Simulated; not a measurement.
# Ni4Sc2, PBE: a self-consistent calculation at fixed positions

Program: an electronic-structure code (development build), plane waves with its own PAW datasets. The cell is strained, with displaced atoms. It was generated, and needn't be a real material.

## Input

Lengths are in Å, energies in eV and positions fractional. Keys for the starting density, mixing and convergence are left out.

```yaml
crystal:
  lattice:
    - [0.056611, 3.576082, 3.531031]
    - [3.551727, 0.045487, 3.542155]
    - [3.590053, 3.625532, 0.007161]
  atoms:
    - { symbol: Ni, position: [0.625438, 0.652022, 0.633808] }
    - { symbol: Ni, position: [0.182769, 0.621302, 0.611347] }
    - { symbol: Ni, position: [0.655378, 0.637579, 0.056408] }
    - { symbol: Ni, position: [0.631224, 0.14067, 0.587393] }
    - { symbol: Sc, position: [0.031176, 0.984748, 0.946897] }
    - { symbol: Sc, position: [0.204489, 0.295232, 0.249924] }
kpoints:
  mp_grid: { grid: [5, 5, 4], shift: [0.0, 0.0, 0.0] }
magnetization:
  spin_polarized: false
scf:
  occupations: { method: fermi_dirac }
  lower_state_search: "off"
hamiltonian:
  pseudopotentials: { kind: paw }
  xc: pbe
basis:
  ecutwfc: 420
```

## Result

- Free energy: -27632.6668 eV per cell, -4605.4445 eV per atom (its zero depends on the PAW datasets)
- Energy extrapolated to zero smearing: -27632.5780 eV per cell
- Valence electrons: 94
- k-points at the start of the run: 51
- Spin: not polarised

Electrons near each atom are the smooth valence density's integral over a sphere (radii in Å: Ni 1.38, Sc 1.40). The spheres may overlap, only waves up to 11 Å⁻¹ are summed, and the values aren't ionic charges.

| Atom | Electrons |
|---|---|
| Ni 1 | 17.85 |
| Ni 2 | 17.78 |
| Ni 3 | 17.80 |
| Ni 4 | 17.75 |
| Sc 5 | 9.58 |
| Sc 6 | 9.55 |

Long-wave Fourier components of the smooth valence density, as the integral over the cell of the density times exp(-iG·r), in electrons:

| h k l | d, Å | Re | Im |
|---|---|---|---|
| 1 1 1 | 4.142 | -11.3 | -14.3 |
| 0 0 1 | 4.131 | -13.3 | 18.8 |
| 0 1 0 | 4.072 | -14.6 | 16.2 |
| 1 0 0 | 4.055 | -13.6 | 11.8 |
| 1 0 1 | 3.577 | 2.81 | -1.72 |
| 0 1 1 | 3.542 | -9.14 | 4.44 |
| 1 1 0 | 3.533 | 0.46 | -0.95 |
| 1 1 2 | 2.551 | 11.7 | 1.46 |
| 0 1 -1 | 2.515 | 12.4 | 5.17 |
| 2 1 1 | 2.512 | 13.0 | 12.0 |
| 1 2 1 | 2.508 | 10.7 | 3.20 |
| 1 0 -1 | 2.495 | 12.6 | 8.60 |
| 1 -1 0 | 2.484 | 10.1 | 5.89 |
| 2 1 2 | 2.169 | 14.1 | -22.2 |

This state isn't known to be the ground state. Spin polarisation was switched off, and a magnetic state may lie much lower.
